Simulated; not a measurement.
# Sm2Au2, revPBE: a self-consistent calculation at fixed positions

Program: an electronic-structure code (development build), plane waves with its own PAW datasets. The cell is a known structure type with other elements put in, at an estimated volume. It was generated, and needn't be a real material.

## Input

Lengths are in Å, energies in eV and positions fractional. Keys for the starting density, mixing and convergence are left out.

```yaml
crystal:
  lattice:
    - [0.0, 2.793232, 2.793232]
    - [2.793232, 0.0, 2.793232]
    - [5.586464, 5.586464, 0.0]
  atoms:
    - { symbol: Sm, position: [0.0, 0.0, 0.0], spin: 4.18, spin_axis: [0.0, 0.0, 1.0] }
    - { symbol: Au, position: [0.5, 0.5, 0.25] }
    - { symbol: Sm, position: [0.0, 0.0, 0.5], spin: 4.18, spin_axis: [0.72865, 0.0, 0.68489] }
    - { symbol: Au, position: [0.5, 0.5, 0.75] }
kpoints:
  mp_grid: { grid: [6, 6, 3], shift: [0.0, 0.0, 0.0] }
magnetization:
  noncollinear: true
  spin_orbit: false
scf:
  occupations: { method: fermi_dirac }
hamiltonian:
  pseudopotentials: { kind: paw }
  xc: revpbe
basis:
  ecutwfc: 420
```

## Result

The moments were held by a constraint that the input above leaves out: spin_locking {"lock_directions": true}.

- Free energy: -42823.6169 eV per cell, -10705.9042 eV per atom (its zero depends on the PAW datasets)
- Energy extrapolated to zero smearing: -42823.3750 eV per cell
- Valence electrons: 70
- k-points at the start of the run: 108 (the crystal's symmetry wasn't imposed)
- Spin: spinor wavefunctions
- Total spin moment of the cell: about (4.2, 0.0, 9.8) μB

Electrons near each atom are the smooth valence density's integral over a sphere (radii in Å: Sm 1.40, Au 1.40). The spheres may overlap, only waves up to 11 Å⁻¹ are summed, and the values aren't ionic charges. The spin moments are the program's own, under a smooth weight round each atom that overlaps its neighbours', so an atom can show some of a neighbour's spin and they needn't add up to the total.

| Atom | Electrons | Spin moment (x, y, z), μB |
|---|---|---|
| Sm 1 | 14.02 | 0.00, 0.00, 5.25 |
| Au 2 | 18.14 | 0.01, 0.00, 0.03 |
| Sm 3 | 14.02 | 3.83, 0.00, 3.60 |
| Au 4 | 18.14 | 0.01, 0.00, 0.03 |

Long-wave Fourier components of the smooth valence density, as the integral over the cell of the density times exp(-iG·r), in electrons:

| h k l | d, Å | Re | Im |
|---|---|---|---|
| 0 0 2 | 3.225 | -6.17 | 0.00 |
| 0 1 0 | 3.225 | -6.17 | 0.00 |
| 1 0 0 | 3.225 | -6.17 | 0.00 |
| 1 1 2 | 3.225 | -6.17 | 0.00 |
| 0 1 2 | 2.793 | 38.1 | 0.00 |
| 1 0 2 | 2.793 | 38.1 | 0.00 |
| 1 1 0 | 2.793 | 38.1 | 0.00 |
| 0 1 -2 | 1.975 | 23.8 | 0.00 |
| 1 0 -2 | 1.975 | 23.8 | 0.00 |
| 1 1 4 | 1.975 | 23.8 | 0.00 |
| 1 2 2 | 1.975 | 23.8 | 0.00 |
| 1 -1 0 | 1.975 | 23.8 | 0.00 |
| 2 1 2 | 1.975 | 23.8 | 0.00 |
| 0 1 4 | 1.684 | -2.72 | 0.00 |

An open f shell has many self-consistent states, and a run often ends in a higher one.
